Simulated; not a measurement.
# O4Na2Mn2, r2SCAN: a self-consistent calculation at fixed positions

Program: an electronic-structure code (development build), plane waves with its own PAW datasets. The cell matches entry 1527537 of the Crystallography Open Database, at 1.018 times its volume per atom.

## Input

Lengths are in Å, energies in eV and positions fractional. Keys for the starting density, mixing and convergence are left out.

```yaml
crystal:
  lattice:
    - [2.87625319, 0.0, 0.0]
    - [0.0, 6.37624789, 0.0]
    - [0.0, 0.0, 4.81387601]
  atoms:
    - { symbol: O, position: [0.25, 0.172, 0.75] }
    - { symbol: O, position: [0.75, 0.828, 0.25] }
    - { symbol: Na, position: [0.25, 0.133, 0.25] }
    - { symbol: Na, position: [0.75, 0.867, 0.75] }
    - { symbol: O, position: [0.25, 0.582, 0.75] }
    - { symbol: O, position: [0.75, 0.418, 0.25] }
    - { symbol: Mn, position: [0.25, 0.6265, 0.25] }
    - { symbol: Mn, position: [0.75, 0.3735, 0.75] }
kpoints:
  mp_grid: { grid: [6, 3, 4], shift: [0.0, 0.0, 0.5] }
magnetization:
  spin_polarized: true
scf:
  occupations: { method: fermi_dirac, width: 0.0128 }
hamiltonian:
  pseudopotentials: { kind: paw }
  xc: r2scan
basis:
  ecutwfc: 500
```

## Result

- Free energy: -13065.5253 eV per cell, -1633.1907 eV per atom (its zero depends on the PAW datasets)
- Energy extrapolated to zero smearing: -13065.5253 eV per cell
- Valence electrons: 72
- k-points at the start of the run: 36 (the crystal's symmetry wasn't imposed)
- Spin: collinear
- Total spin moment of the cell: about 0.0 μB

Electrons near each atom are the smooth valence density's integral over a sphere (radii in Å: O 0.95, Na 1.40, Mn 1.40). The spheres may overlap, only waves up to 11 Å⁻¹ are summed, and the values aren't ionic charges. The spin moments are the program's own, from other spheres that don't overlap.

| Atom | Electrons | Spin moment, μB |
|---|---|---|
| O 1 | 5.73 | 0.04 |
| O 2 | 5.73 | -0.04 |
| Na 3 | 8.49 | 0.00 |
| Na 4 | 8.49 | 0.00 |
| O 5 | 5.74 | -0.07 |
| O 6 | 5.74 | 0.07 |
| Mn 7 | 14.91 | -3.27 |
| Mn 8 | 14.91 | 3.27 |

Long-wave Fourier components of the smooth valence density, as its integral over the cell times exp(-iG·r), in electrons:

| h k l | d, Å | Re | Im |
|---|---|---|---|
| 0 1 0 | 6.376 | -12.4 | 0.00 |
| 0 1 1 | 3.842 | 9.70 | 0.00 |
| 0 1 -1 | 3.842 | -9.70 | 0.00 |
| 0 2 0 | 3.188 | -2.22 | 0.00 |
| 0 2 1 | 2.658 | -17.5 | 0.00 |
| 0 2 -1 | 2.658 | 17.5 | 0.00 |
| 1 1 0 | 2.622 | 0.83 | 0.00 |
| 1 -1 0 | 2.622 | -0.83 | 0.00 |
| 1 0 1 | 2.469 | -14.6 | 0.00 |
| 1 0 -1 | 2.469 | 14.6 | 0.00 |
| 0 0 2 | 2.407 | -44.8 | 0.00 |
| 1 1 1 | 2.303 | 1.20 | 0.00 |
| 1 1 -1 | 2.303 | -1.20 | 0.00 |
| 1 -1 1 | 2.303 | 1.20 | 0.00 |

This state isn't known to be the ground state.
